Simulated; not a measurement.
# LaRh, PBE with spin-orbit coupling: a self-consistent calculation at fixed positions

Program: an electronic-structure code (development build), plane waves with its own PAW datasets. The cell is a known structure type with other elements put in, at an estimated volume. It was generated, and needn't be a real material.

## Input

Lengths are in Å, energies in eV and positions fractional. Keys for the starting density, mixing and convergence are left out.

```yaml
crystal:
  lattice:
    - [0.0, 2.834313, 2.834313]
    - [2.834313, 0.0, 2.834313]
    - [2.834313, 2.834313, 0.0]
  atoms:
    - { symbol: La, position: [0.0, 0.0, 0.0] }
    - { symbol: Rh, position: [0.5, 0.5, 0.5], spin: 1, spin_axis: [0.70711, 0.70711, 0.0] }
kpoints:
  mp_grid: { grid: [6, 6, 6], shift: [0.0, 0.0, 0.0] }
magnetization:
  noncollinear: true
  spin_orbit: true
scf:
  occupations: { method: cold, width: 0.2668 }
hamiltonian:
  pseudopotentials: { kind: paw_fr }
  xc: pbe
basis:
  ecutwfc: 420
```

## Result

- Free energy: -12661.1758 eV per cell, -6330.5879 eV per atom (its zero depends on the PAW datasets)
- Energy extrapolated to zero smearing: -12661.1802 eV per cell
- Valence electrons: 28
- k-points at the start of the run: 46
- Spin: spinor wavefunctions, with every site's spin moment under 0.01 μB

Electrons near each atom are the smooth valence density's integral over a sphere (radii in Å: La 1.40, Rh 1.40). The spheres may overlap, only waves up to 11 Å⁻¹ are summed, and the values aren't ionic charges.

| Atom | Electrons |
|---|---|
| La 1 | 8.45 |
| Rh 2 | 16.45 |

Long-wave Fourier components of the smooth valence density, as the integral over the cell of the density times exp(-iG·r), in electrons:

| h k l | d, Å | Re | Im |
|---|---|---|---|
| 0 0 1 | 3.273 | -6.91 | 0.00 |
| 0 1 0 | 3.273 | -6.91 | 0.00 |
| 1 0 0 | 3.273 | -6.91 | 0.00 |
| 1 1 1 | 3.273 | -6.91 | 0.00 |
| 0 1 1 | 2.834 | 13.9 | 0.00 |
| 1 0 1 | 2.834 | 13.9 | 0.00 |
| 1 1 0 | 2.834 | 13.9 | 0.00 |
| 0 1 -1 | 2.004 | 8.12 | 0.00 |
| 1 0 -1 | 2.004 | 8.12 | 0.00 |
| 1 1 2 | 2.004 | 8.12 | 0.00 |
| 1 2 1 | 2.004 | 8.12 | 0.00 |
| 1 -1 0 | 2.004 | 8.12 | 0.00 |
| 2 1 1 | 2.004 | 8.12 | 0.00 |
| 1 1 -1 | 1.709 | -4.43 | 0.00 |

This state isn't known to be the ground state.
